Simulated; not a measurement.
# O3PbTi, r2SCAN: a self-consistent calculation at fixed positions

Program: an electronic-structure code (development build), plane waves with its own PAW datasets. The cell is strained, with displaced atoms. It was generated, and needn't be a real material.

## Input

Lengths are in Å, energies in eV and positions fractional. Keys for the starting density, mixing and convergence are left out.

```yaml
crystal:
  lattice:
    - [3.87393739, 0.01936279, -0.0073407]
    - [0.01936279, 3.95778013, 0.02414277]
    - [-0.00777487, 0.02557072, 4.22841616]
  atoms:
    - { symbol: O, position: [0.49200413, 0.00533338, 0.61553369] }
    - { symbol: O, position: [0.01767155, 0.51876441, 0.60396479] }
    - { symbol: O, position: [0.51542392, 0.51073054, 0.12707397] }
    - { symbol: Pb, position: [0.9833973, 0.99703654, 0.97633891] }
    - { symbol: Ti, position: [0.47328959, 0.48785459, 0.50294759] }
kpoints:
  mp_grid: { grid: [5, 5, 4], shift: [0.5, 0.0, 0.5] }
magnetization:
  spin_polarized: false
scf:
  occupations: { method: fermi_dirac }
  lower_state_search: "off"
hamiltonian:
  pseudopotentials: { kind: paw }
  xc: r2scan
basis:
  ecutwfc: 500
```

## Result

- Free energy: -16135.3562 eV per cell, -3227.0712 eV per atom (its zero depends on the PAW datasets)
- Energy extrapolated to zero smearing: -16135.3562 eV per cell
- Valence electrons: 44
- k-points at the start of the run: 50
- Spin: not polarised

Electrons near each atom are the smooth valence density's integral over a sphere (radii in Å: O 0.95, Pb 1.40, Ti 1.40). The spheres may overlap, only waves up to 11 Å⁻¹ are summed, and the values aren't ionic charges.

| Atom | Electrons |
|---|---|
| O 1 | 5.73 |
| O 2 | 5.77 |
| O 3 | 5.86 |
| Pb 4 | 11.83 |
| Ti 5 | 12.68 |

Long-wave Fourier components of the smooth valence density, as the integral over the cell of the density times exp(-iG·r), in electrons:

| h k l | d, Å | Re | Im |
|---|---|---|---|
| 0 0 1 | 4.228 | -3.72 | 4.49 |
| 0 1 0 | 3.957 | -4.27 | 0.29 |
| 1 0 0 | 3.874 | -4.28 | -0.82 |
| 0 1 1 | 2.907 | 11.3 | 4.91 |
| 0 1 -1 | 2.872 | 11.1 | -3.75 |
| 1 0 -1 | 2.862 | 9.90 | -1.03 |
| 1 0 1 | 2.851 | 11.3 | 6.47 |
| 1 1 0 | 2.782 | 9.13 | 2.71 |
| 1 -1 0 | 2.755 | 9.19 | 0.70 |
| 1 1 1 | 2.330 | 6.92 | -8.19 |
| 1 -1 -1 | 2.320 | 7.85 | 6.55 |
| 1 1 -1 | 2.318 | 8.97 | 4.59 |
| 1 -1 1 | 2.296 | 7.83 | -6.26 |
| 0 0 2 | 2.114 | 10.8 | -8.59 |

This state isn't known to be the ground state.
